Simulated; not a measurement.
# Y3Ga3Mg3, PBEsol: a self-consistent calculation at fixed positions

Program: an electronic-structure code (development build), plane waves with its own PAW datasets. The cell is strained, with displaced atoms. It was generated, and needn't be a real material.

## Input

Lengths are in Å, energies in eV and positions fractional. Keys for the starting density, mixing and convergence are left out.

```yaml
crystal:
  lattice:
    - [3.693528, 6.418083, -0.010135]
    - [-3.70313, 6.423627, -0.008016]
    - [-0.001289, -0.006373, 4.498959]
  atoms:
    - { symbol: "Y", position: [0.574086, 0.427877, 0.474541] }
    - { symbol: "Y", position: [0.44155, 0.055168, 0.540166] }
    - { symbol: "Y", position: [0.959329, 0.598408, 0.569867] }
    - { symbol: Ga, position: [0.35859, 0.303996, 0.973887] }
    - { symbol: Ga, position: [0.736081, 0.618935, 0.994894] }
    - { symbol: Ga, position: [0.966894, 0.014896, 0.538778] }
    - { symbol: Mg, position: [0.293914, 0.767894, 0.002716] }
    - { symbol: Mg, position: [0.812446, 0.012483, 0.067109] }
    - { symbol: Mg, position: [0.957234, 0.292304, 0.03246] }
kpoints:
  mp_grid: { grid: [3, 3, 4], shift: [0.5, 0.0, 0.5] }
magnetization:
  spin_polarized: false
scf:
  occupations: { method: methfessel_paxton, width: 0.0288 }
  lower_state_search: "off"
hamiltonian:
  pseudopotentials: { kind: paw }
  xc: pbesol
basis:
  ecutwfc: 420
```

## Result

- Free energy: -28351.9329 eV per cell, -3150.2148 eV per atom (its zero depends on the PAW datasets)
- Energy extrapolated to zero smearing: -28351.9329 eV per cell
- Valence electrons: 102
- k-points at the start of the run: 18
- Spin: not polarised

Electrons near each atom are the smooth valence density's integral over a sphere (radii in Å: Y 1.40, Ga 1.40, Mg 1.40). The spheres may overlap, only waves up to 11 Å⁻¹ are summed, and the values aren't ionic charges.

| Atom | Electrons |
|---|---|
| Y 1 | 8.86 |
| Y 2 | 8.88 |
| Y 3 | 8.95 |
| Ga 4 | 12.12 |
| Ga 5 | 12.36 |
| Ga 6 | 12.07 |
| Mg 7 | 8.85 |
| Mg 8 | 9.12 |
| Mg 9 | 9.27 |

Long-wave Fourier components of the smooth valence density, as its integral over the cell times exp(-iG·r), in electrons:

| h k l | d, Å | Re | Im |
|---|---|---|---|
| 1 1 0 | 6.421 | 2.31 | 0.62 |
| 0 1 0 | 6.414 | -0.28 | -6.51 |
| 1 0 0 | 6.405 | 5.03 | 10.3 |
| 0 0 1 | 4.499 | 13.6 | 3.45 |
| 1 2 0 | 3.707 | 22.1 | 13.4 |
| 2 1 0 | 3.703 | 14.5 | -5.20 |
| 1 -1 0 | 3.698 | 12.5 | -6.30 |
| 1 1 -1 | 3.689 | -4.39 | -1.23 |
| 1 0 -1 | 3.685 | -7.02 | -1.37 |
| 0 1 -1 | 3.685 | -8.48 | 0.66 |
| 0 1 1 | 3.682 | -11.5 | -1.21 |
| 1 1 1 | 3.680 | -6.69 | -12.1 |
| 1 0 1 | 3.678 | 0.96 | 0.04 |
| 2 2 0 | 3.210 | 11.5 | 0.02 |

This state isn't known to be the ground state.
